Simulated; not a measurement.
# Al4O6, r2SCAN: a self-consistent calculation at fixed positions

Program: an electronic-structure code (development build), plane waves with its own PAW datasets. The cell is a known structure type with other elements put in, at an estimated volume, with no exact symmetry. It was generated, and needn't be a real material.

## Input

Lengths are in Å, energies in eV and positions fractional. Keys for the starting density, mixing and convergence are left out.

```yaml
crystal:
  lattice:
    - [4.64781684, -0.00245494, 0.0024114]
    - [-2.32603435, 4.04794916, 0.00255883]
    - [0.00361364, -2.69385252, 4.24985766]
  atoms:
    - { symbol: Al, position: [0.361884, 0.724119, 0.050734] }
    - { symbol: Al, position: [0.214588, 0.360952, 0.465535] }
    - { symbol: Al, position: [0.651991, 0.278077, 0.924728] }
    - { symbol: Al, position: [0.861637, 0.715448, 0.575418] }
    - { symbol: O, position: [0.526342, 0.43229, 0.702775] }
    - { symbol: O, position: [0.225154, 0.796487, 0.774167] }
    - { symbol: O, position: [0.983954, 0.235087, 0.790757] }
    - { symbol: O, position: [0.444293, 0.496755, 0.243819] }
    - { symbol: O, position: [0.791667, 0.169367, 0.248763] }
    - { symbol: O, position: [0.086174, 0.868013, 0.268428] }
kpoints:
  mp_grid: { grid: [5, 5, 4], shift: [0.0, 0.0, 0.0] }
magnetization:
  spin_polarized: false
scf:
  occupations: { method: fermi_dirac }
  lower_state_search: "off"
hamiltonian:
  pseudopotentials: { kind: paw }
  xc: r2scan
basis:
  ecutwfc: 500
```

## Result

- Free energy: -5587.0603 eV per cell, -558.7060 eV per atom (its zero depends on the PAW datasets)
- Energy extrapolated to zero smearing: -5587.0603 eV per cell
- Valence electrons: 48
- k-points at the start of the run: 51
- Spin: not polarised

Electrons near each atom are the smooth valence density's integral over a sphere (radii in Å: Al 1.40, O 0.95). The spheres may overlap, only waves up to 11 Å⁻¹ are summed, and the values aren't ionic charges.

| Atom | Electrons |
|---|---|
| Al 1 | 4.67 |
| Al 2 | 5.78 |
| Al 3 | 3.89 |
| Al 4 | 3.94 |
| O 5 | 6.07 |
| O 6 | 6.07 |
| O 7 | 6.03 |
| O 8 | 6.00 |
| O 9 | 5.94 |
| O 10 | 5.95 |

Long-wave Fourier components of the smooth valence density, as its integral over the cell times exp(-iG·r), in electrons:

| h k l | d, Å | Re | Im |
|---|---|---|---|
| 0 0 1 | 4.252 | 0.18 | -0.16 |
| 0 1 -1 | 3.855 | 0.17 | 3.00 |
| 1 -1 0 | 3.845 | 1.70 | 0.35 |
| 1 0 0 | 3.844 | 1.51 | -3.35 |
| 0 1 0 | 3.420 | -2.64 | -2.90 |
| 1 -1 1 | 3.408 | -2.60 | -0.17 |
| 1 0 -1 | 3.403 | -2.41 | -0.50 |
| 1 0 1 | 2.503 | 4.66 | -0.37 |
| 0 1 -2 | 2.503 | 1.37 | -1.56 |
| 1 -1 -1 | 2.502 | -2.21 | 4.10 |
| 1 -2 1 | 2.334 | -11.7 | 1.20 |
| 1 1 -1 | 2.332 | -6.86 | 1.34 |
| 2 -1 0 | 2.324 | -12.4 | 1.56 |
| 0 1 1 | 2.160 | 1.65 | -2.55 |

This state isn't known to be the ground state.
